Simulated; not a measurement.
# La2Cu8P6, PBE: a self-consistent calculation at fixed positions

Program: an electronic-structure code (development build), plane waves with its own PAW datasets. The cell is strained, with displaced atoms. It was generated, and needn't be a real material.

## Input

Lengths are in Å, energies in eV and positions fractional. Keys for the starting density, mixing and convergence are left out.

```yaml
crystal:
  lattice:
    - [5.626919, -0.054852, 0.062305]
    - [-0.054852, 5.67695, -0.088975]
    - [0.07915, -0.113031, 7.346226]
  atoms:
    - { symbol: La, position: [0.230983, 0.219353, 0.008126] }
    - { symbol: La, position: [0.747487, 0.784679, 0.964092] }
    - { symbol: Cu, position: [0.54121, 0.006537, 0.667342] }
    - { symbol: Cu, position: [0.489362, 0.515242, 0.6589] }
    - { symbol: Cu, position: [0.058517, 0.471595, 0.671099] }
    - { symbol: Cu, position: [0.036117, 0.016778, 0.71272] }
    - { symbol: Cu, position: [0.975535, 0.002066, 0.321085] }
    - { symbol: Cu, position: [0.004209, 0.540076, 0.345312] }
    - { symbol: Cu, position: [0.461009, 0.511215, 0.346458] }
    - { symbol: Cu, position: [0.489797, 0.991566, 0.32338] }
    - { symbol: P, position: [0.740109, 0.291676, 0.879308] }
    - { symbol: P, position: [0.267054, 0.75219, 0.830933] }
    - { symbol: P, position: [0.251373, 0.730735, 0.164331] }
    - { symbol: P, position: [0.772649, 0.234105, 0.175953] }
    - { symbol: P, position: [0.236156, 0.222755, 0.494354] }
    - { symbol: P, position: [0.75878, 0.747228, 0.513088] }
kpoints:
  mp_grid: { grid: [3, 3, 3], shift: [0.5, 0.0, 0.0] }
magnetization:
  spin_polarized: false
scf:
  occupations: { method: fermi_dirac }
  lower_state_search: "off"
hamiltonian:
  pseudopotentials: { kind: paw }
  xc: pbe
basis:
  ecutwfc: 420
```

## Result

- Free energy: -70040.8108 eV per cell, -4377.5507 eV per atom (its zero depends on the PAW datasets)
- Energy extrapolated to zero smearing: -70040.7586 eV per cell
- Valence electrons: 204
- k-points at the start of the run: 14
- Spin: not polarised

Electrons near each atom are the smooth valence density's integral over a sphere (radii in Å: La 1.40, Cu 1.40, P 1.39). The spheres may overlap, only waves up to 11 Å⁻¹ are summed, and the values aren't ionic charges.

| Atom | Electrons |
|---|---|
| La 1 | 8.45 |
| La 2 | 8.42 |
| Cu 3 | 18.89 |
| Cu 4 | 19.07 |
| Cu 5 | 19.07 |
| Cu 6 | 19.02 |
| Cu 7 | 19.11 |
| Cu 8 | 19.07 |
| Cu 9 | 18.91 |
| Cu 10 | 18.94 |
| P 11 | 4.87 |
| P 12 | 5.03 |
| P 13 | 4.96 |
| P 14 | 5.08 |
| P 15 | 5.15 |
| P 16 | 5.07 |

Long-wave Fourier components of the smooth valence density, as its integral over the cell times exp(-iG·r), in electrons:

| h k l | d, Å | Re | Im |
|---|---|---|---|
| 0 0 1 | 7.342 | -49.1 | 3.05 |
| 0 1 0 | 5.674 | 3.69 | 2.44 |
| 1 0 0 | 5.625 | 0.58 | -9.98 |
| 0 1 -1 | 4.558 | 4.79 | -1.79 |
| 1 0 1 | 4.512 | 8.32 | 4.79 |
| 0 1 1 | 4.424 | 15.8 | -3.71 |
| 1 0 -1 | 4.420 | 3.84 | 4.35 |
| 1 -1 0 | 4.033 | 8.31 | 17.5 |
| 1 1 0 | 3.958 | -5.46 | 7.70 |
| 0 0 2 | 3.671 | -56.4 | 8.09 |
| 1 -1 1 | 3.592 | -3.69 | -2.09 |
| 1 1 -1 | 3.493 | -2.42 | -6.00 |
| 1 -1 -1 | 3.481 | 8.76 | -12.1 |
| 1 1 1 | 3.474 | 7.97 | -7.53 |

This state isn't known to be the ground state.
